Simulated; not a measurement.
# PbH, PBE: a self-consistent calculation at fixed positions

Program: an electronic-structure code (development build), plane waves with its own PAW datasets. The cell is a known structure type with other elements put in, at an estimated volume. It was generated, and needn't be a real material.

## Input

Lengths are in Å, energies in eV and positions fractional. Keys for the starting density, mixing and convergence are left out.

```yaml
crystal:
  lattice:
    - [0.0, 2.635009, 2.635009]
    - [2.635009, 0.0, 2.635009]
    - [2.635009, 2.635009, 0.0]
  atoms:
    - { symbol: Pb, position: [0.0, 0.0, 0.0] }
    - { symbol: H, position: [0.5, 0.5, 0.5] }
kpoints:
  mp_grid: { grid: [6, 6, 6], shift: [0.0, 0.0, 0.0] }
magnetization:
  spin_polarized: false
scf:
  occupations: { method: fermi_dirac, width: 0.0523 }
  lower_state_search: "off"
hamiltonian:
  pseudopotentials: { kind: paw }
  xc: pbe
basis:
  ecutwfc: 420
```

## Result

- Free energy: -11921.3228 eV per cell, -5960.6614 eV per atom (its zero depends on the PAW datasets)
- Energy extrapolated to zero smearing: -11921.3209 eV per cell
- Valence electrons: 15
- k-points at the start of the run: 16
- Spin: not polarised

Electrons near each atom are the smooth valence density's integral over a sphere (radii in Å: Pb 1.40, H 0.66). The spheres may overlap, only waves up to 11 Å⁻¹ are summed, and the values aren't ionic charges.

| Atom | Electrons |
|---|---|
| Pb 1 | 11.89 |
| H 2 | 0.55 |

Long-wave Fourier components of the smooth valence density, as its integral over the cell times exp(-iG·r), in electrons:

| h k l | d, Å | Re | Im |
|---|---|---|---|
| 0 0 1 | 3.043 | 6.84 | 0.00 |
| 0 1 0 | 3.043 | 6.84 | 0.00 |
| 1 0 0 | 3.043 | 6.84 | 0.00 |
| 1 1 1 | 3.043 | 6.84 | 0.00 |
| 0 1 1 | 2.635 | 7.06 | 0.00 |
| 1 0 1 | 2.635 | 7.06 | 0.00 |
| 1 1 0 | 2.635 | 7.06 | 0.00 |
| 0 1 -1 | 1.863 | 4.10 | 0.00 |
| 1 0 -1 | 1.863 | 4.10 | 0.00 |
| 1 1 2 | 1.863 | 4.10 | 0.00 |
| 1 2 1 | 1.863 | 4.10 | 0.00 |
| 1 -1 0 | 1.863 | 4.10 | 0.00 |
| 2 1 1 | 1.863 | 4.10 | 0.00 |
| 1 2 2 | 1.589 | 2.39 | 0.00 |

This state isn't known to be the ground state.
